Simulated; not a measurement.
# Eu3Pd3In3, PBE: a self-consistent calculation at fixed positions

Program: an electronic-structure code (development build), plane waves with its own PAW datasets. The cell is a known structure type with other elements put in, then strained and with its atoms displaced. It was generated, and needn't be a real material.

## Input

Lengths are in Å, energies in eV and positions fractional. Keys for the starting density, mixing and convergence are left out.

```yaml
crystal:
  lattice:
    - [7.914807, -0.020613, -0.008777]
    - [-3.975255, 6.799474, -0.05518]
    - [-0.004489, -0.035182, 4.009973]
  atoms:
    - { symbol: Eu, position: [0.614709, 0.013081, 0.437141] }
    - { symbol: Eu, position: [0.476337, 0.412346, 0.605402] }
    - { symbol: Eu, position: [0.036723, 0.59473, 0.45685] }
    - { symbol: Pd, position: [0.99748, 0.013058, 0.479551] }
    - { symbol: In, position: [0.266587, 0.026384, 0.995368] }
    - { symbol: In, position: [0.77176, 0.772514, 0.04558] }
    - { symbol: In, position: [0.960268, 0.202253, 0.01815] }
    - { symbol: Pd, position: [0.331323, 0.649165, 0.000366] }
    - { symbol: Pd, position: [0.695558, 0.31422, 0.943803] }
kpoints:
  mp_grid: { grid: [3, 3, 5], shift: [0.5, 0.5, 0.5] }
magnetization:
  spin_polarized: false
scf:
  occupations: { method: fermi_dirac }
  lower_state_search: "off"
hamiltonian:
  pseudopotentials: { kind: paw }
  xc: pbe
basis:
  ecutwfc: 420
```

## Result

- Free energy: -63996.3771 eV per cell, -7110.7086 eV per atom (its zero depends on the PAW datasets)
- Energy extrapolated to zero smearing: -63995.0751 eV per cell
- Valence electrons: 144
- k-points at the start of the run: 23
- Spin: not polarised

Electrons near each atom are the smooth valence density's integral over a sphere (radii in Å: Eu 1.40, Pd 1.40, In 1.40). The spheres may overlap, only waves up to 11 Å⁻¹ are summed, and the values aren't ionic charges.

| Atom | Electrons |
|---|---|
| Eu 1 | 14.82 |
| Eu 2 | 14.80 |
| Eu 3 | 14.72 |
| Pd 4 | 17.48 |
| In 5 | 11.48 |
| In 6 | 11.60 |
| In 7 | 11.70 |
| Pd 8 | 17.20 |
| Pd 9 | 17.40 |

Long-wave Fourier components of the smooth valence density, as its integral over the cell times exp(-iG·r), in electrons:

| h k l | d, Å | Re | Im |
|---|---|---|---|
| 1 -1 0 | 6.853 | -1.89 | 3.27 |
| 1 0 0 | 6.822 | 2.99 | 8.42 |
| 0 1 0 | 6.788 | 6.40 | -5.38 |
| 0 0 1 | 4.010 | 9.06 | -0.89 |
| 2 -1 0 | 3.957 | 9.45 | 2.50 |
| 1 -2 0 | 3.938 | 24.6 | 4.45 |
| 1 1 0 | 3.920 | 27.7 | 10.4 |
| 0 1 -1 | 3.479 | -17.6 | 9.66 |
| 1 0 -1 | 3.473 | -10.9 | 9.43 |
| 1 -1 1 | 3.471 | 0.47 | 8.16 |
| 1 -1 -1 | 3.450 | -16.6 | -1.42 |
| 1 0 1 | 3.441 | -7.38 | -12.0 |
| 2 -2 0 | 3.427 | 15.3 | -5.35 |
| 0 1 1 | 3.426 | 2.88 | -12.7 |

This state isn't known to be the ground state.
